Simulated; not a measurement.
# Eu2C4, PBE: a self-consistent calculation at fixed positions

Program: an electronic-structure code (development build), plane waves with its own PAW datasets. The cell matches entry 4324731 of the Crystallography Open Database, at 1.049 times its volume per atom.

## Input

Lengths are in Å, energies in eV and positions fractional. Keys for the starting density, mixing and convergence are left out.

```yaml
crystal:
  lattice:
    - [0.0, 0.0, 6.73392775]
    - [-4.21676246, 4.21676246, 0.0]
    - [2.10838123, 2.10838123, -3.36696388]
  atoms:
    - { symbol: Eu, position: [0.0, 0.0, 0.0] }
    - { symbol: Eu, position: [0.5, 0.5, 0.0] }
    - { symbol: C, position: [0.412, 0.0, 0.0] }
    - { symbol: C, position: [0.912, 0.5, 0.0] }
    - { symbol: C, position: [0.088, 0.5, 0.0] }
    - { symbol: C, position: [0.588, 0.0, 0.0] }
kpoints:
  mp_grid: { grid: [4, 3, 6], shift: [0.5, 0.5, 0.0] }
magnetization:
  spin_polarized: true
scf:
  occupations: { method: gaussian, width: 0.0805 }
hamiltonian:
  pseudopotentials: { kind: paw }
  xc: pbe
basis:
  ecutwfc: 420
```

## Result

- Free energy: -18535.8918 eV per cell, -3089.3153 eV per atom (its zero depends on the PAW datasets)
- Energy extrapolated to zero smearing: -18535.8870 eV per cell
- Valence electrons: 50
- k-points at the start of the run: 24
- Spin: collinear
- Total spin moment of the cell: about 13.9 μB

Electrons near each atom are the smooth valence density's integral over a sphere (radii in Å: Eu 1.40, C 1.06). The spheres may overlap, only waves up to 11 Å⁻¹ are summed, and the values aren't ionic charges. The spin moments are the program's own, from other spheres that don't overlap.

| Atom | Electrons | Spin moment, μB |
|---|---|---|
| Eu 1 | 14.69 | 6.71 |
| Eu 2 | 14.69 | 6.71 |
| C 3 | 4.38 | -0.01 |
| C 4 | 4.38 | -0.01 |
| C 5 | 4.38 | -0.01 |
| C 6 | 4.38 | -0.01 |

Long-wave Fourier components of the smooth valence density, as its integral over the cell times exp(-iG·r), in electrons:

| h k l | d, Å | Re | Im |
|---|---|---|---|
| 1 -1 -1 | 3.574 | 12.7 | 0.00 |
| 1 1 0 | 3.574 | 12.7 | 0.00 |
| 1 1 -1 | 3.574 | 12.7 | 0.00 |
| 1 -1 0 | 3.574 | 12.7 | 0.00 |
| 2 0 -1 | 3.367 | 25.7 | 0.00 |
| 0 2 0 | 2.982 | 29.2 | 0.00 |
| 0 0 1 | 2.982 | 29.2 | 0.00 |
| 2 -2 -1 | 2.232 | 16.9 | 0.00 |
| 2 0 -2 | 2.232 | 16.9 | 0.00 |
| 2 2 -1 | 2.232 | 16.9 | 0.00 |
| 2 0 0 | 2.232 | 16.9 | 0.00 |
| 0 2 1 | 2.108 | 18.8 | 0.00 |
| 0 2 -1 | 2.108 | 18.8 | 0.00 |
| 3 1 -2 | 1.981 | 12.1 | 0.00 |

This state isn't known to be the ground state.
